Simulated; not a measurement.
# Pd3B, PBE: a self-consistent calculation at fixed positions

Program: an electronic-structure code (development build), plane waves with its own PAW datasets. The cell is a crystal's, with a point defect. It was generated, and needn't be a real material.

## Input

Lengths are in Å, energies in eV and positions fractional. Keys for the starting density, mixing and convergence are left out.

```yaml
crystal:
  lattice:
    - [4.001765, -0.017654, -0.040723]
    - [-0.017654, 4.216134, 0.057491]
    - [-0.040723, 0.057491, 4.177322]
  atoms:
    - { symbol: Pd, position: [0.000751, 0.525082, 0.556466] }
    - { symbol: Pd, position: [0.504888, 0.027364, 0.524302] }
    - { symbol: Pd, position: [0.457846, 0.547065, 0.976778] }
    - { symbol: B, position: [0.507748, 0.543139, 0.463011] }
kpoints:
  mp_grid: { grid: [5, 4, 4], shift: [0.5, 0.5, 0.5] }
magnetization:
  spin_polarized: false
scf:
  occupations: { method: fermi_dirac }
  lower_state_search: "off"
hamiltonian:
  pseudopotentials: { kind: paw }
  xc: pbe
basis:
  ecutwfc: 420
```

## Result

- Free energy: -21073.6830 eV per cell, -5268.4208 eV per atom (its zero depends on the PAW datasets)
- Energy extrapolated to zero smearing: -21073.6519 eV per cell
- Valence electrons: 57
- k-points at the start of the run: 40
- Spin: not polarised

Electrons near each atom are the smooth valence density's integral over a sphere (radii in Å: Pd 1.40, B 1.15). The spheres may overlap, only waves up to 11 Å⁻¹ are summed, and the values aren't ionic charges.

| Atom | Electrons |
|---|---|
| Pd 1 | 17.50 |
| Pd 2 | 17.31 |
| Pd 3 | 17.41 |
| B 4 | 3.38 |

Long-wave Fourier components of the smooth valence density, as its integral over the cell times exp(-iG·r), in electrons:

| h k l | d, Å | Re | Im |
|---|---|---|---|
| 0 1 0 | 4.215 | -15.5 | 4.48 |
| 0 0 1 | 4.176 | -15.1 | 8.67 |
| 1 0 0 | 4.001 | -15.2 | -3.17 |
| 0 1 1 | 3.008 | -11.0 | -0.33 |
| 0 1 -1 | 2.927 | -9.35 | 6.66 |
| 1 0 -1 | 2.918 | -9.42 | -4.18 |
| 1 -1 0 | 2.914 | -11.5 | 2.99 |
| 1 1 0 | 2.890 | -9.67 | 3.31 |
| 1 0 1 | 2.861 | -8.45 | -2.35 |
| 1 -1 -1 | 2.428 | 25.3 | 11.2 |
| 1 1 1 | 2.381 | 25.3 | -6.68 |
| 1 1 -1 | 2.371 | 26.8 | 0.12 |
| 1 -1 1 | 2.353 | 24.4 | 3.66 |
| 0 2 0 | 2.107 | 22.2 | -9.92 |

This state isn't known to be the ground state.
